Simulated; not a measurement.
# F12Ta2Ag2, r2SCAN: a self-consistent calculation at fixed positions

Program: an electronic-structure code (development build), plane waves with its own PAW datasets. The cell matches entry 1509333 of the Crystallography Open Database, at 0.969 times its volume per atom.

## Input

Lengths are in Å, energies in eV and positions fractional. Keys for the starting density, mixing and convergence are left out.

```yaml
crystal:
  lattice:
    - [4.94201196, 0.0, 0.0]
    - [0.0, 4.94201196, 0.0]
    - [0.0, 0.0, 9.50339729]
  atoms:
    - { symbol: F, position: [0.733, 0.733, 0.0] }
    - { symbol: F, position: [0.267, 0.733, 0.5] }
    - { symbol: F, position: [0.267, 0.267, 0.0] }
    - { symbol: F, position: [0.733, 0.267, 0.5] }
    - { symbol: F, position: [0.812, 0.188, 0.135] }
    - { symbol: F, position: [0.812, 0.812, 0.635] }
    - { symbol: F, position: [0.188, 0.812, 0.135] }
    - { symbol: F, position: [0.188, 0.188, 0.635] }
    - { symbol: F, position: [0.812, 0.812, 0.365] }
    - { symbol: F, position: [0.812, 0.188, 0.865] }
    - { symbol: F, position: [0.188, 0.188, 0.365] }
    - { symbol: F, position: [0.188, 0.812, 0.865] }
    - { symbol: Ta, position: [0.0, 0.0, 0.0] }
    - { symbol: Ta, position: [0.0, 0.0, 0.5] }
    - { symbol: Ag, position: [0.5, 0.5, 0.25] }
    - { symbol: Ag, position: [0.5, 0.5, 0.75] }
kpoints:
  mp_grid: { grid: [4, 4, 2], shift: [0.5, 0.5, 0.0] }
magnetization:
  spin_polarized: false
scf:
  occupations: { method: fermi_dirac, width: 0.0155 }
  lower_state_search: "off"
hamiltonian:
  pseudopotentials: { kind: paw }
  xc: r2scan
basis:
  ecutwfc: 500
```

## Result

- Free energy: -44825.3914 eV per cell, -2801.5870 eV per atom (its zero depends on the PAW datasets)
- Energy extrapolated to zero smearing: -44825.3914 eV per cell
- Valence electrons: 148
- k-points at the start of the run: 6
- Spin: not polarised

Electrons near each atom are the smooth valence density's integral over a sphere (radii in Å: F 0.96, Ta 1.40, Ag 1.40). The spheres may overlap, only waves up to 11 Å⁻¹ are summed, and the values aren't ionic charges.

| Atom | Electrons |
|---|---|
| F 1 | 6.79 |
| F 2 | 6.79 |
| F 3 | 6.79 |
| F 4 | 6.79 |
| F 5 | 6.82 |
| F 6 | 6.82 |
| F 7 | 6.82 |
| F 8 | 6.82 |
| F 9 | 6.82 |
| F 10 | 6.82 |
| F 11 | 6.82 |
| F 12 | 6.82 |
| Ta 13 | 12.90 |
| Ta 14 | 12.90 |
| Ag 15 | 17.71 |
| Ag 16 | 17.71 |

Long-wave Fourier components of the smooth valence density, as its integral over the cell times exp(-iG·r), in electrons:

| h k l | d, Å | Re | Im |
|---|---|---|---|
| 0 1 0 | 4.942 | 3.51 | 0.00 |
| 1 0 0 | 4.942 | 3.51 | 0.00 |
| 0 0 2 | 4.752 | 5.95 | 0.00 |
| 1 1 0 | 3.494 | 49.6 | 0.00 |
| 1 -1 0 | 3.494 | 49.6 | 0.00 |
| 0 1 2 | 3.425 | 37.3 | 0.00 |
| 0 1 -2 | 3.425 | 37.3 | 0.00 |
| 1 0 2 | 3.425 | 37.3 | 0.00 |
| 1 0 -2 | 3.425 | 37.3 | 0.00 |
| 1 1 1 | 3.280 | 3.27 | 0.00 |
| 1 1 -1 | 3.280 | 3.27 | 0.00 |
| 1 -1 1 | 3.280 | -3.27 | 0.00 |
| 1 -1 -1 | 3.280 | -3.27 | 0.00 |
| 1 1 2 | 2.815 | -13.0 | 0.00 |

This state isn't known to be the ground state.
